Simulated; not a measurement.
# O4CaGeLi2, r2SCAN: a self-consistent calculation at fixed positions

Program: an electronic-structure code (development build), plane waves with its own PAW datasets. The cell is disordered. It was generated, and needn't be a real material.

## Input

Lengths are in Å, energies in eV and positions fractional. Keys for the starting density, mixing and convergence are left out.

```yaml
crystal:
  lattice:
    - [4.988003, -0.0555, -1.767836]
    - [-0.698075, 3.530257, -0.233395]
    - [-1.8e-05, -0.313665, 5.15111]
  atoms:
    - { symbol: O, position: [0.432704, 0.96806, 0.378182] }
    - { symbol: O, position: [0.219325, 0.082449, 0.558969] }
    - { symbol: O, position: [0.143759, 0.116665, 0.216207] }
    - { symbol: O, position: [0.988453, 0.656494, 0.260774] }
    - { symbol: Ca, position: [0.201039, 0.561802, 0.919985] }
    - { symbol: Ge, position: [0.825222, 0.105964, 0.356066] }
    - { symbol: Li, position: [0.598056, 0.143951, 0.874496] }
    - { symbol: Li, position: [0.669848, 0.606892, 0.577357] }
kpoints:
  mp_grid: { grid: [4, 5, 4], shift: [0.5, 0.0, 0.5] }
magnetization:
  spin_polarized: false
scf:
  occupations: { method: gaussian, width: 0.1261 }
  lower_state_search: "off"
hamiltonian:
  pseudopotentials: { kind: paw }
  xc: r2scan
basis:
  ecutwfc: 500
```

## Result

- Free energy: -8797.4237 eV per cell, -1099.6780 eV per atom (its zero depends on the PAW datasets)
- Energy extrapolated to zero smearing: -8797.4163 eV per cell
- Valence electrons: 54
- k-points at the start of the run: 40
- Spin: not polarised

Electrons near each atom are the smooth valence density's integral over a sphere (radii in Å: O 0.95, Ca 1.40, Ge 1.40, Li 1.40). The spheres may overlap, only waves up to 11 Å⁻¹ are summed, and the values aren't ionic charges.

| Atom | Electrons |
|---|---|
| O 1 | 5.59 |
| O 2 | 5.66 |
| O 3 | 5.65 |
| O 4 | 5.58 |
| Ca 5 | 8.56 |
| Ge 6 | 13.41 |
| Li 7 | 2.95 |
| Li 8 | 2.97 |

Long-wave Fourier components of the smooth valence density, as the integral over the cell of the density times exp(-iG·r), in electrons:

| h k l | d, Å | Re | Im |
|---|---|---|---|
| 1 0 0 | 4.860 | 9.54 | -4.66 |
| 0 0 1 | 4.773 | -9.11 | -15.2 |
| 1 0 -1 | 4.264 | -5.03 | 1.72 |
| 0 1 0 | 3.485 | 11.7 | -5.08 |
| 1 -1 0 | 3.196 | -5.13 | 3.98 |
| 0 1 -1 | 3.119 | -10.3 | 14.9 |
| 1 0 1 | 2.918 | 6.21 | -13.9 |
| 1 -1 -1 | 2.732 | -5.14 | 0.43 |
| 1 1 -1 | 2.666 | -0.04 | 10.6 |
| 1 -1 1 | 2.586 | -0.69 | 2.82 |
| 0 1 1 | 2.585 | -14.0 | -5.68 |
| 2 0 -1 | 2.575 | -6.26 | -4.23 |
| 1 1 0 | 2.569 | 0.74 | 1.92 |
| 1 0 -2 | 2.536 | -0.31 | -3.48 |

This state isn't known to be the ground state.
